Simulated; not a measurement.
# I2CH2P, a composed functional: a self-consistent calculation at fixed positions

Program: an electronic-structure code (development build), plane waves with its own PAW datasets. The cell is a crystal's, with a point defect. It was generated, and needn't be a real material.

## Input

Lengths are in Å, energies in eV and positions fractional. Keys for the starting density, mixing and convergence are left out.

```yaml
crystal:
  lattice:
    - [-3.842003, -0.022166, 2.521225]
    - [3.818469, 0.030826, 2.484966]
    - [0.035603, 6.87427, 2.515022]
  atoms:
    - { symbol: I, position: [0.092262, 0.101377, 0.262018] }
    - { symbol: I, position: [0.385559, 0.336521, 0.732826] }
    - { symbol: C, position: [0.997917, 0.967307, 0.003727] }
    - { symbol: H, position: [0.733577, 0.94866, 0.013869] }
    - { symbol: H, position: [0.977613, 0.752706, 0.995526] }
    - { symbol: P, position: [0.468986, 0.735856, 0.273378] }
kpoints:
  mp_grid: { grid: [5, 5, 3], shift: [0.5, 0.5, 0.0] }
magnetization:
  spin_polarized: false
scf:
  occupations: { method: gaussian, width: 0.0829 }
  lower_state_search: "off"
hamiltonian:
  pseudopotentials: { kind: paw }
  xc: { exchange: rpbe, correlation: vwn5 }
basis:
  ecutwfc: 420
```

## Result

- Free energy: -16226.5586 eV per cell, -2704.4264 eV per atom (its zero depends on the PAW datasets)
- Energy extrapolated to zero smearing: -16226.5522 eV per cell
- Valence electrons: 45
- k-points at the start of the run: 38
- Spin: not polarised

Electrons near each atom are the smooth valence density's integral over a sphere (radii in Å: I 1.40, C 1.06, H 0.66, P 1.39). The spheres may overlap, only waves up to 11 Å⁻¹ are summed, and the values aren't ionic charges.

| Atom | Electrons |
|---|---|
| I 1 | 15.13 |
| I 2 | 15.13 |
| C 3 | 4.24 |
| H 4 | 0.82 |
| H 5 | 1.08 |
| P 6 | 4.32 |

Long-wave Fourier components of the smooth valence density, as its integral over the cell times exp(-iG·r), in electrons:

| h k l | d, Å | Re | Im |
|---|---|---|---|
| 0 0 1 | 6.869 | 1.97 | -4.04 |
| 1 0 0 | 4.029 | 1.74 | -14.6 |
| 1 0 1 | 4.019 | 5.22 | -14.4 |
| 0 1 1 | 4.004 | 9.67 | -13.2 |
| 0 1 0 | 3.981 | 6.76 | -13.5 |
| 1 -1 0 | 3.830 | 26.2 | -0.82 |
| 0 0 2 | 3.435 | -20.3 | -0.33 |
| 1 -1 -1 | 3.365 | -5.27 | -0.18 |
| 1 -1 1 | 3.326 | 7.03 | -0.83 |
| 1 0 -1 | 3.106 | 2.58 | 16.7 |
| 0 1 2 | 3.100 | -1.33 | 16.5 |
| 1 0 2 | 3.092 | 3.43 | 15.7 |
| 0 1 -1 | 3.068 | -1.62 | 16.0 |
| 1 -1 -2 | 2.575 | -13.6 | 1.10 |

This state isn't known to be the ground state.
